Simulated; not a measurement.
# Al2TeGe2, PBE: a self-consistent calculation at fixed positions

Program: an electronic-structure code (development build), plane waves with its own PAW datasets. The cell is a known structure type with other elements put in, at an estimated volume. It was generated, and needn't be a real material.

## Input

Lengths are in Å, energies in eV and positions fractional. Keys for the starting density, mixing and convergence are left out.

```yaml
crystal:
  lattice:
    - [4.332112, 0.0, 0.0]
    - [-2.166056, 3.751724, 0.0]
    - [0.0, 0.0, 6.888683]
  atoms:
    - { symbol: Al, position: [0.3333, 0.6667, 0.6415] }
    - { symbol: Al, position: [0.6667, 0.3333, 0.3585] }
    - { symbol: Te, position: [0.0, 0.0, 0.0] }
    - { symbol: Ge, position: [0.3333, 0.6667, 0.25137] }
    - { symbol: Ge, position: [0.6667, 0.3333, 0.74863] }
kpoints:
  mp_grid: { grid: [5, 5, 3], shift: [0.0, 0.0, 0.5] }
magnetization:
  spin_polarized: false
scf:
  occupations: { method: fermi_dirac }
  lower_state_search: "off"
hamiltonian:
  pseudopotentials: { kind: paw }
  xc: pbe
basis:
  ecutwfc: 420
```

## Result

- Free energy: -16643.9124 eV per cell, -3328.7825 eV per atom (its zero depends on the PAW datasets)
- Energy extrapolated to zero smearing: -16643.8718 eV per cell
- Valence electrons: 50
- k-points at the start of the run: 24
- Spin: not polarised

Electrons near each atom are the smooth valence density's integral over a sphere (radii in Å: Al 1.40, Te 1.40, Ge 1.40). The spheres may overlap, only waves up to 11 Å⁻¹ are summed, and the values aren't ionic charges.

| Atom | Electrons |
|---|---|
| Al 1 | 2.01 |
| Al 2 | 2.01 |
| Te 3 | 13.97 |
| Ge 4 | 12.98 |
| Ge 5 | 12.98 |

Long-wave Fourier components of the smooth valence density, as its integral over the cell times exp(-iG·r), in electrons:

| h k l | d, Å | Re | Im |
|---|---|---|---|
| 0 0 1 | 6.889 | 11.2 | 0.00 |
| 1 0 0 | 3.752 | -0.75 | 0.00 |
| 0 1 0 | 3.752 | -0.75 | 0.00 |
| 1 -1 0 | 3.752 | -0.77 | 0.00 |
| 0 0 2 | 3.444 | -10.7 | 0.00 |
| 1 0 1 | 3.295 | -6.09 | 0.00 |
| 1 0 -1 | 3.295 | 27.4 | 0.00 |
| 0 1 1 | 3.295 | 27.4 | 0.00 |
| 0 1 -1 | 3.295 | -6.09 | 0.00 |
| 1 -1 1 | 3.295 | 27.4 | 0.00 |
| 1 -1 -1 | 3.295 | -6.08 | 0.00 |
| 1 0 2 | 2.537 | 16.7 | 0.00 |
| 1 0 -2 | 2.537 | 16.6 | 0.00 |
| 0 1 2 | 2.537 | 16.6 | 0.00 |

This state isn't known to be the ground state.
